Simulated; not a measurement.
# Nd2Au2, PBE: a self-consistent calculation at fixed positions

Program: an electronic-structure code (development build), plane waves with its own PAW datasets. The cell is strained, with displaced atoms. It was generated, and needn't be a real material.

## Input

Lengths are in Å, energies in eV and positions fractional. Keys for the starting density, mixing and convergence are left out.

```yaml
crystal:
  lattice:
    - [3.760616, 0.119753, -3.760503]
    - [0.056997, 3.66526, -0.062756]
    - [3.631645, -0.005759, 3.631532]
  atoms:
    - { symbol: Nd, position: [0.98455, 0.496107, 0.47725] }
    - { symbol: Nd, position: [0.510501, 0.466774, 0.008955] }
    - { symbol: Au, position: [0.973016, 0.013413, 0.992418] }
    - { symbol: Au, position: [0.538895, 0.987141, 0.571883] }
kpoints:
  mp_grid: { grid: [4, 5, 4], shift: [0.5, 0.0, 0.0] }
magnetization:
  spin_polarized: false
scf:
  occupations: { method: fermi_dirac }
  lower_state_search: "off"
hamiltonian:
  pseudopotentials: { kind: paw }
  xc: pbe
basis:
  ecutwfc: 420
```

## Result

- Free energy: -40960.1437 eV per cell, -10240.0359 eV per atom (its zero depends on the PAW datasets)
- Energy extrapolated to zero smearing: -40959.5343 eV per cell
- Valence electrons: 66
- k-points at the start of the run: 40
- Spin: not polarised

Electrons near each atom are the smooth valence density's integral over a sphere (radii in Å: Nd 1.40, Au 1.40). The spheres may overlap, only waves up to 11 Å⁻¹ are summed, and the values aren't ionic charges.

| Atom | Electrons |
|---|---|
| Nd 1 | 11.54 |
| Nd 2 | 11.58 |
| Au 3 | 17.88 |
| Au 4 | 17.91 |

Long-wave Fourier components of the smooth valence density, as its integral over the cell times exp(-iG·r), in electrons:

| h k l | d, Å | Re | Im |
|---|---|---|---|
| 1 0 0 | 5.314 | 0.22 | 8.40 |
| 0 0 1 | 5.136 | 1.69 | 5.68 |
| 1 0 1 | 3.693 | 7.86 | -6.82 |
| 1 0 -1 | 3.693 | 10.7 | 4.98 |
| 0 1 0 | 3.662 | 11.1 | -1.95 |
| 1 1 0 | 3.082 | 0.10 | 3.07 |
| 0 1 -1 | 2.985 | 1.70 | -9.90 |
| 0 1 1 | 2.979 | 0.77 | 3.82 |
| 1 -1 0 | 2.953 | 0.01 | 4.36 |
| 2 0 0 | 2.657 | 29.8 | -1.08 |
| 1 1 -1 | 2.645 | 31.1 | 4.30 |
| 1 1 1 | 2.640 | 29.3 | -2.68 |
| 0 0 2 | 2.568 | 26.3 | -6.02 |
| 1 -1 1 | 2.562 | 26.6 | -4.60 |

This state isn't known to be the ground state.
